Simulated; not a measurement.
# CrCu2Na2O6, r2SCAN +U: a self-consistent calculation at fixed positions

Program: an electronic-structure code (development build), plane waves with its own PAW datasets. The cell is a slab in vacuum. It was generated, and needn't be a real material.

## Input

Lengths are in Å, energies in eV and positions fractional. Keys for the starting density, mixing and convergence are left out.

```yaml
crystal:
  lattice:
    - [5.118717, 0.0, 0.0]
    - [1.360743, 5.380012, 0.0]
    - [0.0, 0.0, 20.68397389]
  atoms:
    - { symbol: Cr, position: [0.573837, 0.252504, 0.58149684], spin: 3.0 }
    - { symbol: Cu, position: [0.077852, 0.148907, 0.51541957], spin: 1.0 }
    - { symbol: Cu, position: [0.5625, 0.059547, 0.44322623], spin: 1.0 }
    - { symbol: Na, position: [0.77569, 0.525238, 0.41094618] }
    - { symbol: Na, position: [0.84621, 0.700996, 0.54075067] }
    - { symbol: O, position: [0.91504, 0.845137, 0.4475554] }
    - { symbol: O, position: [0.247716, 0.425992, 0.57464591] }
    - { symbol: O, position: [0.715122, 0.362002, 0.50484108] }
    - { symbol: O, position: [0.918611, 0.028192, 0.58905382] }
    - { symbol: O, position: [0.457558, 0.00588, 0.53362744] }
    - { symbol: O, position: [0.201071, 0.198446, 0.42084874] }
kpoints:
  mp_grid: { grid: [4, 4, 1], shift: [0.5, 0.0, 0.0] }
magnetization:
  spin_polarized: true
scf:
  occupations: { method: fermi_dirac }
hamiltonian:
  pseudopotentials: { kind: paw }
  xc: r2scan
  hubbard:
    projectors: all-electron-ortho-atomic
    sites: [{ species: Cr, l: d, u_eff: 6.33 }]
efield:
  axis: 3
  dipole_correction: true
  amplitude: -0.23
basis:
  ecutwfc: 500
```

## Result

- Free energy: -23022.6915 eV per cell, -2092.9720 eV per atom (its zero depends on the PAW datasets)
- Energy extrapolated to zero smearing: -23022.6543 eV per cell
- Valence electrons: 106
- k-points at the start of the run: 8
- Spin: collinear
- Total spin moment of the cell: about -0.1 μB

Electrons near each atom are the smooth valence density's integral over a sphere (radii in Å: Cr 1.40, Cu 1.40, Na 1.40, O 0.95). The spheres may overlap, only waves up to 11 Å⁻¹ are summed, and the values aren't ionic charges. The spin moments are the program's own, from other spheres that don't overlap.

| Atom | Electrons | Spin moment, μB |
|---|---|---|
| Cr 1 | 14.44 | 2.18 |
| Cu 2 | 18.88 | -0.10 |
| Cu 3 | 18.88 | -0.63 |
| Na 4 | 8.38 | 0.00 |
| Na 5 | 8.65 | 0.00 |
| O 6 | 5.49 | -0.61 |
| O 7 | 5.62 | -0.51 |
| O 8 | 5.67 | -0.03 |
| O 9 | 5.61 | -0.23 |
| O 10 | 5.67 | -0.34 |
| O 11 | 5.48 | -0.43 |

Eigenvalues of the Hubbard occupation matrices (spin up; spin down):

- Cr 1 3d: 0.30 0.41 0.90 0.96 0.98; 0.05 0.09 0.10 0.15 0.25

Long-wave Fourier components of the smooth valence density, as its integral over the cell times exp(-iG·r), in electrons:

| h k l | d, Å | Re | Im |
|---|---|---|---|
| 0 0 1 | 20.684 | -97.8 | 2.13 |
| 0 0 2 | 10.342 | 75.7 | -3.67 |
| 0 0 3 | 6.895 | -45.6 | 4.39 |
| 0 1 0 | 5.380 | 23.3 | -31.6 |
| 0 1 1 | 5.207 | -18.1 | 27.7 |
| 0 1 -1 | 5.207 | -26.9 | 30.3 |
| 0 0 4 | 5.171 | 15.3 | -4.55 |
| 1 0 0 | 4.963 | -0.23 | 16.2 |
| 1 0 1 | 4.825 | 2.03 | -13.0 |
| 1 0 -1 | 4.825 | -3.00 | -16.0 |
| 0 1 2 | 4.773 | 12.8 | -19.0 |
| 0 1 -2 | 4.773 | 27.6 | -25.4 |
| 1 0 2 | 4.474 | -2.09 | 6.68 |
| 1 0 -2 | 4.474 | 7.15 | 13.1 |

This state isn't known to be the ground state.
